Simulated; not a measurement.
# Cl8I3Tb, PBE: a self-consistent calculation at fixed positions

Program: an electronic-structure code (development build), plane waves with its own PAW datasets. The cell is a crystal's, with a point defect. It was generated, and needn't be a real material.

## Input

Lengths are in Å, energies in eV and positions fractional. Keys for the starting density, mixing and convergence are left out.

```yaml
crystal:
  lattice:
    - [7.187174, -0.051549, 0.026979]
    - [1.00469, 7.134119, -0.061395]
    - [1.01461, 0.00242, 7.657555]
  atoms:
    - { symbol: Cl, position: [0.51227, 0.244982, 0.915698] }
    - { symbol: Cl, position: [0.489172, 0.763476, 0.092918] }
    - { symbol: Cl, position: [0.835718, 0.222621, 0.478314] }
    - { symbol: Cl, position: [0.162863, 0.773505, 0.50396] }
    - { symbol: Cl, position: [0.723962, 0.692515, 0.431759] }
    - { symbol: Cl, position: [0.266208, 0.287397, 0.571853] }
    - { symbol: Cl, position: [0.995232, 0.498856, 0.492605] }
    - { symbol: I, position: [0.992033, 0.995702, 0.015924] }
    - { symbol: I, position: [0.665458, 0.230402, 0.188688] }
    - { symbol: I, position: [0.349666, 0.764078, 0.834578] }
    - { symbol: Cl, position: [0.11113, 0.466908, 0.197656] }
    - { symbol: Tb, position: [0.906177, 0.522869, 0.798638] }
kpoints:
  mp_grid: { grid: [3, 3, 3], shift: [0.0, 0.5, 0.0] }
magnetization:
  spin_polarized: false
scf:
  occupations: { method: fermi_dirac }
  lower_state_search: "off"
hamiltonian:
  pseudopotentials: { kind: paw }
  xc: pbe
basis:
  ecutwfc: 420
```

## Result

- Free energy: -41114.8332 eV per cell, -3426.2361 eV per atom (its zero depends on the PAW datasets)
- Energy extrapolated to zero smearing: -41114.3574 eV per cell
- Valence electrons: 126
- k-points at the start of the run: 14
- Spin: not polarised

Electrons near each atom are the smooth valence density's integral over a sphere (radii in Å: Cl 1.28, I 1.40, Tb 1.40). The spheres may overlap, only waves up to 11 Å⁻¹ are summed, and the values aren't ionic charges.

| Atom | Electrons |
|---|---|
| Cl 1 | 6.12 |
| Cl 2 | 6.17 |
| Cl 3 | 6.13 |
| Cl 4 | 6.08 |
| Cl 5 | 6.09 |
| Cl 6 | 6.08 |
| Cl 7 | 6.33 |
| I 8 | 14.97 |
| I 9 | 14.90 |
| I 10 | 14.96 |
| Cl 11 | 6.19 |
| Tb 12 | 16.82 |

Long-wave Fourier components of the smooth valence density, as its integral over the cell times exp(-iG·r), in electrons:

| h k l | d, Å | Re | Im |
|---|---|---|---|
| 0 0 1 | 7.654 | 16.4 | 6.47 |
| 0 1 0 | 7.141 | -11.3 | 1.25 |
| 1 0 0 | 7.059 | 15.9 | 6.84 |
| 1 0 1 | 5.577 | 7.42 | 6.82 |
| 1 1 0 | 5.389 | 11.5 | -4.44 |
| 0 1 -1 | 5.242 | 34.0 | 13.3 |
| 0 1 1 | 5.201 | -2.29 | -8.59 |
| 1 0 -1 | 4.872 | -20.3 | -5.14 |
| 1 -1 0 | 4.718 | -28.5 | -4.26 |
| 1 1 1 | 4.623 | 36.2 | -11.4 |
| 1 1 -1 | 4.218 | 4.61 | 10.3 |
| 1 -1 1 | 4.199 | 8.41 | -5.82 |
| 1 -1 -1 | 3.856 | -6.18 | 6.41 |
| 0 0 2 | 3.827 | 5.94 | 5.34 |

This state isn't known to be the ground state.
